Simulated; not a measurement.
# ScV2O8K3, r2SCAN: a self-consistent calculation at fixed positions

Program: an electronic-structure code (development build), plane waves with its own PAW datasets. The cell is strained, with displaced atoms. It was generated, and needn't be a real material.

## Input

Lengths are in Å, energies in eV and positions fractional. Keys for the starting density, mixing and convergence are left out.

```yaml
crystal:
  lattice:
    - [5.81784118, 0.04408928, 0.00655697]
    - [-2.87073813, 4.99895313, 0.00706295]
    - [0.0085032, 0.01548564, 7.5090696]
  atoms:
    - { symbol: Sc, position: [0.01045627, 0.00990309, 0.51197503] }
    - { symbol: V, position: [0.6628793, 0.3283674, 0.74095255] }
    - { symbol: V, position: [0.36001408, 0.70859565, 0.2689309] }
    - { symbol: O, position: [0.66541058, 0.33158305, 0.95575293] }
    - { symbol: O, position: [0.32551405, 0.6742632, 0.03646322] }
    - { symbol: O, position: [0.35760423, 0.18511117, 0.67819506] }
    - { symbol: O, position: [0.84089467, 0.16708857, 0.65738703] }
    - { symbol: O, position: [0.83888076, 0.65259931, 0.67839033] }
    - { symbol: O, position: [0.1593594, 0.35386244, 0.31150039] }
    - { symbol: O, position: [0.16900946, 0.82338954, 0.3406694] }
    - { symbol: O, position: [0.64461094, 0.80788339, 0.33116854] }
    - { symbol: K, position: [0.66558191, 0.31393435, 0.29250596] }
    - { symbol: K, position: [0.3368879, 0.66442522, 0.67828397] }
    - { symbol: K, position: [0.99274255, 0.98877363, 0.98518389] }
kpoints:
  mp_grid: { grid: [4, 4, 3], shift: [0.0, 0.0, 0.5] }
magnetization:
  spin_polarized: false
scf:
  occupations: { method: fermi_dirac }
  lower_state_search: "off"
hamiltonian:
  pseudopotentials: { kind: paw }
  xc: r2scan
basis:
  ecutwfc: 500
```

## Result

- Free energy: -17166.4962 eV per cell, -1226.1783 eV per atom (its zero depends on the PAW datasets)
- Energy extrapolated to zero smearing: -17166.4962 eV per cell
- Valence electrons: 112
- k-points at the start of the run: 26
- Spin: not polarised

Electrons near each atom are the smooth valence density's integral over a sphere (radii in Å: Sc 1.40, V 1.40, O 0.95, K 1.40). The spheres may overlap, only waves up to 11 Å⁻¹ are summed, and the values aren't ionic charges.

| Atom | Electrons |
|---|---|
| Sc 1 | 9.74 |
| V 2 | 15.35 |
| V 3 | 15.47 |
| O 4 | 5.76 |
| O 5 | 5.63 |
| O 6 | 5.86 |
| O 7 | 5.77 |
| O 8 | 5.78 |
| O 9 | 5.68 |
| O 10 | 5.84 |
| O 11 | 5.96 |
| K 12 | 7.87 |
| K 13 | 7.87 |
| K 14 | 7.80 |

Long-wave Fourier components of the smooth valence density, as its integral over the cell times exp(-iG·r), in electrons:

| h k l | d, Å | Re | Im |
|---|---|---|---|
| 0 0 1 | 7.509 | -14.4 | 1.21 |
| 1 0 0 | 5.067 | -4.49 | 0.33 |
| 0 1 0 | 5.021 | -1.14 | 0.92 |
| 1 -1 0 | 5.001 | -5.69 | 0.00 |
| 1 0 1 | 4.208 | -21.8 | 3.63 |
| 1 0 -1 | 4.192 | 11.3 | -0.74 |
| 0 1 1 | 4.181 | 12.8 | -1.80 |
| 0 1 -1 | 4.166 | -24.0 | -0.05 |
| 1 -1 -1 | 4.162 | -22.9 | -5.37 |
| 1 -1 1 | 4.162 | 13.4 | 1.26 |
| 0 0 2 | 3.755 | -21.9 | -0.20 |
| 1 0 2 | 3.022 | 18.2 | -2.44 |
| 0 1 2 | 3.013 | 14.6 | 2.11 |
| 1 0 -2 | 3.011 | 18.7 | -0.70 |

This state isn't known to be the ground state.
